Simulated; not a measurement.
# Cl3N3Ni9, r2SCAN: a self-consistent calculation at fixed positions

Program: an electronic-structure code (development build), plane waves with its own PAW datasets. The cell is a slab in vacuum. It was generated, and needn't be a real material.

## Input

Lengths are in Å, energies in eV and positions fractional. Keys for the starting density, mixing and convergence are left out.

```yaml
crystal:
  lattice:
    - [4.243639, 0.0, 0.0]
    - [-0.030963, 4.063981, 0.0]
    - [0.0, 0.0, 27.28317304]
  atoms:
    - { symbol: Cl, position: [0.512818, 0.487167, 0.38589807] }
    - { symbol: Cl, position: [0.492405, 0.455302, 0.53765424] }
    - { symbol: Cl, position: [0.496613, 0.451606, 0.68664514] }
    - { symbol: "N", position: [0.000451, 0.999152, 0.31273435] }
    - { symbol: "N", position: [0.999748, 0.960335, 0.46323447] }
    - { symbol: "N", position: [0.998053, 0.969581, 0.61305124] }
    - { symbol: Ni, position: [0.011978, 0.480422, 0.38627515] }
    - { symbol: Ni, position: [0.996077, 0.473855, 0.53860403] }
    - { symbol: Ni, position: [0.993227, 0.450221, 0.68845266] }
    - { symbol: Ni, position: [0.512986, 0.980218, 0.38588479] }
    - { symbol: Ni, position: [0.496432, 0.973971, 0.53571749] }
    - { symbol: Ni, position: [0.495922, 0.948797, 0.68653184] }
    - { symbol: Ni, position: [0.488722, 0.502989, 0.31154734] }
    - { symbol: Ni, position: [0.490405, 0.480246, 0.45988676] }
    - { symbol: Ni, position: [0.499656, 0.439507, 0.61263521] }
kpoints:
  mp_grid: { grid: [4, 5, 1], shift: [0.0, 0.5, 0.0] }
magnetization:
  spin_polarized: false
scf:
  occupations: { method: fermi_dirac }
  lower_state_search: "off"
hamiltonian:
  pseudopotentials: { kind: paw }
  xc: r2scan
efield:
  axis: 3
  dipole_correction: true
basis:
  ecutwfc: 500
```

## Result

- Free energy: -56986.8766 eV per cell, -3799.1251 eV per atom (its zero depends on the PAW datasets)
- Energy extrapolated to zero smearing: -56986.5559 eV per cell
- Valence electrons: 198
- k-points at the start of the run: 11
- Spin: not polarised

Electrons near each atom are the smooth valence density's integral over a sphere (radii in Å: Cl 1.28, N 1.02, Ni 1.38). The spheres may overlap, only waves up to 11 Å⁻¹ are summed, and the values aren't ionic charges.

| Atom | Electrons |
|---|---|
| Cl 1 | 7.27 |
| Cl 2 | 7.19 |
| Cl 3 | 7.03 |
| N 4 | 4.19 |
| N 5 | 4.23 |
| N 6 | 4.22 |
| Ni 7 | 17.60 |
| Ni 8 | 17.59 |
| Ni 9 | 17.61 |
| Ni 10 | 17.88 |
| Ni 11 | 17.90 |
| Ni 12 | 17.90 |
| Ni 13 | 17.26 |
| Ni 14 | 17.76 |
| Ni 15 | 17.89 |

Long-wave Fourier components of the smooth valence density, as its integral over the cell times exp(-iG·r), in electrons:

| h k l | d, Å | Re | Im |
|---|---|---|---|
| 0 0 1 | 27.283 | -139 | 9.44 |
| 0 0 2 | 13.642 | 20.9 | -2.91 |
| 0 0 3 | 9.094 | 44.8 | -10.9 |
| 0 0 4 | 6.821 | -23.2 | 8.64 |
| 0 0 5 | 5.457 | -22.6 | 16.3 |
| 0 0 6 | 4.547 | 23.8 | -42.6 |
| 1 0 0 | 4.244 | -48.0 | -1.56 |
| 1 0 1 | 4.193 | 32.8 | 4.88 |
| 1 0 -1 | 4.193 | 34.9 | -2.74 |
| 0 1 0 | 4.064 | -45.8 | -8.36 |
| 1 0 2 | 4.052 | -4.70 | -1.86 |
| 1 0 -2 | 4.052 | -6.29 | 1.32 |
| 0 1 1 | 4.020 | 36.4 | 10.4 |
| 0 1 -1 | 4.020 | 27.4 | 2.35 |

This state isn't known to be the ground state.
